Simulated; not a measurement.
# Sn4Ni3, r2SCAN: a self-consistent calculation at fixed positions

Program: an electronic-structure code (development build), plane waves with its own PAW datasets. The cell matches entry 1522613 of the Crystallography Open Database, at 0.982 times its volume per atom.

## Input

Lengths are in Å, energies in eV and positions fractional. Keys for the starting density, mixing and convergence are left out.

```yaml
crystal:
  lattice:
    - [6.06221299, 2.01494046, 0.0]
    - [6.06221299, -2.01494046, 0.0]
    - [1.34400256, 0.0, -5.00540032]
  atoms:
    - { symbol: Sn, position: [0.428, 0.428, 0.325] }
    - { symbol: Sn, position: [0.572, 0.572, 0.675] }
    - { symbol: Ni, position: [0.0, 0.0, 0.0] }
    - { symbol: Sn, position: [0.18, 0.18, 0.2] }
    - { symbol: Sn, position: [0.82, 0.82, 0.8] }
    - { symbol: Ni, position: [0.22, 0.22, 0.65] }
    - { symbol: Ni, position: [0.78, 0.78, 0.35] }
kpoints:
  mp_grid: { grid: [5, 5, 4], shift: [0.5, 0.5, 0.0] }
magnetization:
  spin_polarized: true
scf:
  occupations: { method: cold, width: 0.1135 }
hamiltonian:
  pseudopotentials: { kind: paw }
  xc: r2scan
basis:
  ecutwfc: 500
```

## Result

- Free energy: -41691.2404 eV per cell, -5955.8915 eV per atom (its zero depends on the PAW datasets)
- Energy extrapolated to zero smearing: -41691.2401 eV per cell
- Valence electrons: 110
- k-points at the start of the run: 33
- Spin: collinear, with every site's spin moment under 0.01 μB

Electrons near each atom are the smooth valence density's integral over a sphere (radii in Å: Sn 1.40, Ni 1.38). The spheres may overlap, only waves up to 11 Å⁻¹ are summed, and the values aren't ionic charges.

| Atom | Electrons |
|---|---|
| Sn 1 | 12.40 |
| Sn 2 | 12.40 |
| Ni 3 | 17.71 |
| Sn 4 | 12.42 |
| Sn 5 | 12.42 |
| Ni 6 | 17.98 |
| Ni 7 | 17.98 |

Long-wave Fourier components of the smooth valence density, as its integral over the cell times exp(-iG·r), in electrons:

| h k l | d, Å | Re | Im |
|---|---|---|---|
| 1 1 0 | 5.855 | -14.7 | 0.00 |
| 0 0 1 | 5.005 | -6.08 | 0.00 |
| 1 1 1 | 4.411 | 31.5 | 0.00 |
| 1 0 0 | 3.811 | 11.5 | 0.00 |
| 0 1 0 | 3.811 | 11.5 | 0.00 |
| 1 1 -1 | 3.394 | 13.6 | 0.00 |
| 1 0 1 | 3.163 | 21.2 | 0.00 |
| 0 1 1 | 3.163 | 21.2 | 0.00 |
| 2 2 0 | 2.927 | 26.5 | 0.00 |
| 0 1 -1 | 2.916 | 17.5 | 0.00 |
| 1 0 -1 | 2.916 | 17.5 | 0.00 |
| 2 2 1 | 2.872 | 16.0 | 0.00 |
| 2 1 0 | 2.804 | -19.1 | 0.00 |
| 1 2 0 | 2.804 | -19.1 | 0.00 |

This state isn't known to be the ground state.
